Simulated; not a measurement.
# Cu2Ga2O4, r2SCAN: a self-consistent calculation at fixed positions

Program: an electronic-structure code (development build), plane waves with its own PAW datasets. The cell is a known structure type with other elements put in, then strained and with its atoms displaced. It was generated, and needn't be a real material.

## Input

Lengths are in Å, energies in eV and positions fractional. Keys for the starting density, mixing and convergence are left out.

```yaml
crystal:
  lattice:
    - [-0.00595, 4.610866, 0.004262]
    - [4.608883, -0.00595, 0.003203]
    - [2.29833, 2.298284, -4.521596]
  atoms:
    - { symbol: Cu, position: [0.965286, 0.008762, 0.022343] }
    - { symbol: Cu, position: [0.725939, 0.274095, 0.50416] }
    - { symbol: Ga, position: [0.477539, 0.51863, 0.005694] }
    - { symbol: Ga, position: [0.23827, 0.82765, 0.482689] }
    - { symbol: O, position: [0.378143, 0.342112, 0.761944] }
    - { symbol: O, position: [0.59627, 0.092459, 0.295298] }
    - { symbol: O, position: [0.90528, 0.861793, 0.733304] }
    - { symbol: O, position: [0.132429, 0.629611, 0.255923] }
kpoints:
  mp_grid: { grid: [5, 5, 4], shift: [0.5, 0.5, 0.0] }
magnetization:
  spin_polarized: false
scf:
  occupations: { method: cold, width: 0.1756 }
  lower_state_search: "off"
hamiltonian:
  pseudopotentials: { kind: paw }
  xc: r2scan
basis:
  ecutwfc: 500
```

## Result

- Free energy: -23114.8547 eV per cell, -2889.3568 eV per atom (its zero depends on the PAW datasets)
- Energy extrapolated to zero smearing: -23114.8679 eV per cell
- Valence electrons: 88
- k-points at the start of the run: 51
- Spin: not polarised

Electrons near each atom are the smooth valence density's integral over a sphere (radii in Å: Cu 1.40, Ga 1.40, O 0.95). The spheres may overlap, only waves up to 11 Å⁻¹ are summed, and the values aren't ionic charges.

| Atom | Electrons |
|---|---|
| Cu 1 | 18.87 |
| Cu 2 | 19.19 |
| Ga 3 | 12.25 |
| Ga 4 | 13.62 |
| O 5 | 5.68 |
| O 6 | 5.84 |
| O 7 | 5.83 |
| O 8 | 5.72 |

Long-wave Fourier components of the smooth valence density, as the integral over the cell of the density times exp(-iG·r), in electrons:

| h k l | d, Å | Re | Im |
|---|---|---|---|
| 0 0 1 | 4.525 | -1.95 | -3.22 |
| 1 0 0 | 4.112 | 3.82 | 6.37 |
| 0 1 0 | 4.109 | 9.68 | -6.18 |
| 1 0 1 | 4.105 | 6.22 | -5.97 |
| 0 1 1 | 4.105 | 4.74 | 4.67 |
| 1 -1 0 | 3.264 | 0.99 | -5.15 |
| 1 1 1 | 3.256 | 0.39 | 2.88 |
| 1 -1 -1 | 2.648 | 40.2 | 0.13 |
| 1 -1 1 | 2.647 | 45.0 | 28.6 |
| 1 1 0 | 2.646 | 41.8 | 15.1 |
| 1 1 2 | 2.640 | 43.1 | -20.6 |
| 1 0 -1 | 2.527 | 7.78 | -3.73 |
| 0 1 -1 | 2.526 | -0.01 | 8.35 |
| 0 1 2 | 2.523 | 5.81 | -8.24 |

This state isn't known to be the ground state.
